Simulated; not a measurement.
# Ge2ThRu2, PBE: a self-consistent calculation at fixed positions

Program: an electronic-structure code (development build), plane waves with its own PAW datasets. The cell is disordered. It was generated, and needn't be a real material.

## Input

Lengths are in Å, energies in eV and positions fractional. Keys for the starting density, mixing and convergence are left out.

```yaml
crystal:
  lattice:
    - [4.4833, -0.268625, 0.737995]
    - [0.254578, 4.441262, 0.054254]
    - [-0.280714, -1.038499, 4.477917]
  atoms:
    - { symbol: Ge, position: [0.147773, 0.378687, 0.259742] }
    - { symbol: Ge, position: [0.682491, 0.534861, 0.487597] }
    - { symbol: Th, position: [0.617656, 0.95391, 0.127448] }
    - { symbol: Ru, position: [0.000534, 0.042305, 0.602271] }
    - { symbol: Ru, position: [0.193128, 0.582893, 0.789383] }
kpoints:
  mp_grid: { grid: [4, 4, 4], shift: [0.5, 0.5, 0.5] }
magnetization:
  spin_polarized: false
scf:
  occupations: { method: fermi_dirac, width: 0.1061 }
  lower_state_search: "off"
hamiltonian:
  pseudopotentials: { kind: paw }
  xc: pbe
basis:
  ecutwfc: 420
```

## Result

- Free energy: -33580.3756 eV per cell, -6716.0751 eV per atom (its zero depends on the PAW datasets)
- Energy extrapolated to zero smearing: -33580.3003 eV per cell
- Valence electrons: 72
- k-points at the start of the run: 32
- Spin: not polarised

Electrons near each atom are the smooth valence density's integral over a sphere (radii in Å: Ge 1.40, Th 1.40, Ru 1.40). The spheres may overlap, only waves up to 11 Å⁻¹ are summed, and the values aren't ionic charges.

| Atom | Electrons |
|---|---|
| Ge 1 | 13.50 |
| Ge 2 | 13.47 |
| Th 3 | 8.79 |
| Ru 4 | 15.33 |
| Ru 5 | 15.43 |

Long-wave Fourier components of the smooth valence density, as the integral over the cell of the density times exp(-iG·r), in electrons:

| h k l | d, Å | Re | Im |
|---|---|---|---|
| 1 0 0 | 4.522 | 14.1 | -5.84 |
| 0 0 1 | 4.467 | -14.4 | 2.32 |
| 0 1 0 | 4.342 | -11.8 | -0.56 |
| 0 1 -1 | 3.521 | 12.8 | 0.88 |
| 1 0 1 | 3.375 | -1.64 | -2.42 |
| 1 1 0 | 3.171 | -0.13 | 1.11 |
| 1 -1 0 | 3.095 | 7.00 | 14.3 |
| 1 0 -1 | 3.012 | -8.95 | -14.4 |
| 1 -1 1 | 2.877 | -12.3 | 6.67 |
| 0 1 1 | 2.821 | -5.90 | 4.81 |
| 1 1 -1 | 2.688 | -4.29 | -3.50 |
| 1 1 1 | 2.493 | -13.4 | 28.3 |
| 1 -1 -1 | 2.305 | -15.6 | 8.61 |
| 2 0 0 | 2.261 | -5.78 | -20.1 |

This state isn't known to be the ground state.
